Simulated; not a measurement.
# Sn4Y4Au4, r2SCAN: a self-consistent calculation at fixed positions

Program: an electronic-structure code (development build), plane waves with its own PAW datasets. The cell is strained, with displaced atoms. It was generated, and needn't be a real material.

## Input

Lengths are in Å, energies in eV and positions fractional. Keys for the starting density, mixing and convergence are left out.

```yaml
crystal:
  lattice:
    - [6.719466, 3.881592, 0.002508]
    - [-2.253003, 3.904422, -0.014166]
    - [0.013259, -0.01836, 7.12583]
  atoms:
    - { symbol: Sn, position: [0.324625, 0.037431, 0.437136] }
    - { symbol: Sn, position: [0.81479, 0.468813, 0.515748] }
    - { symbol: Sn, position: [0.156962, 0.4935, 0.99158] }
    - { symbol: Sn, position: [0.645251, 0.994044, 0.951917] }
    - { symbol: "Y", position: [0.987765, 0.991352, 0.251604] }
    - { symbol: "Y", position: [0.483646, 0.527061, 0.235402] }
    - { symbol: "Y", position: [0.001792, 0.064538, 0.738594] }
    - { symbol: "Y", position: [0.533263, 0.501032, 0.719191] }
    - { symbol: Au, position: [0.306629, 0.026099, 0.060139] }
    - { symbol: Au, position: [0.846946, 0.48891, 0.084559] }
    - { symbol: Au, position: [0.167217, 0.467788, 0.547265] }
    - { symbol: Au, position: [0.636629, 0.021835, 0.554079] }
kpoints:
  mp_grid: { grid: [3, 4, 3], shift: [0.5, 0.5, 0.0] }
magnetization:
  spin_polarized: false
scf:
  occupations: { method: fermi_dirac }
  lower_state_search: "off"
hamiltonian:
  pseudopotentials: { kind: paw }
  xc: r2scan
basis:
  ecutwfc: 500
```

## Result

- Free energy: -92252.8674 eV per cell, -7687.7390 eV per atom (its zero depends on the PAW datasets)
- Energy extrapolated to zero smearing: -92252.8319 eV per cell
- Valence electrons: 176
- k-points at the start of the run: 18
- Spin: not polarised

Electrons near each atom are the smooth valence density's integral over a sphere (radii in Å: Sn 1.40, Y 1.40, Au 1.40). The spheres may overlap, only waves up to 11 Å⁻¹ are summed, and the values aren't ionic charges.

| Atom | Electrons |
|---|---|
| Sn 1 | 12.77 |
| Sn 2 | 12.73 |
| Sn 3 | 12.71 |
| Sn 4 | 12.52 |
| Y 5 | 9.02 |
| Y 6 | 9.00 |
| Y 7 | 9.04 |
| Y 8 | 9.21 |
| Au 9 | 18.28 |
| Au 10 | 18.14 |
| Au 11 | 18.19 |
| Au 12 | 18.34 |

Long-wave Fourier components of the smooth valence density, as the integral over the cell of the density times exp(-iG·r), in electrons:

| h k l | d, Å | Re | Im |
|---|---|---|---|
| 1 0 0 | 7.760 | -0.06 | -2.58 |
| 0 0 1 | 7.126 | -3.10 | -3.67 |
| 1 0 1 | 5.250 | -2.80 | -5.92 |
| 1 0 -1 | 5.247 | 12.8 | -0.26 |
| 0 1 0 | 4.508 | -0.70 | -14.6 |
| 1 1 0 | 3.899 | -25.7 | -7.40 |
| 1 -1 0 | 3.897 | -19.3 | -0.15 |
| 2 0 0 | 3.880 | -17.6 | -7.73 |
| 0 1 -1 | 3.820 | -2.05 | 6.02 |
| 0 1 1 | 3.799 | 4.83 | 5.56 |
| 0 0 2 | 3.563 | 46.0 | -30.1 |
| 1 1 -1 | 3.428 | 15.1 | -10.3 |
| 1 -1 1 | 3.428 | -21.1 | -11.3 |
| 1 1 1 | 3.413 | -18.0 | -9.84 |

This state isn't known to be the ground state.
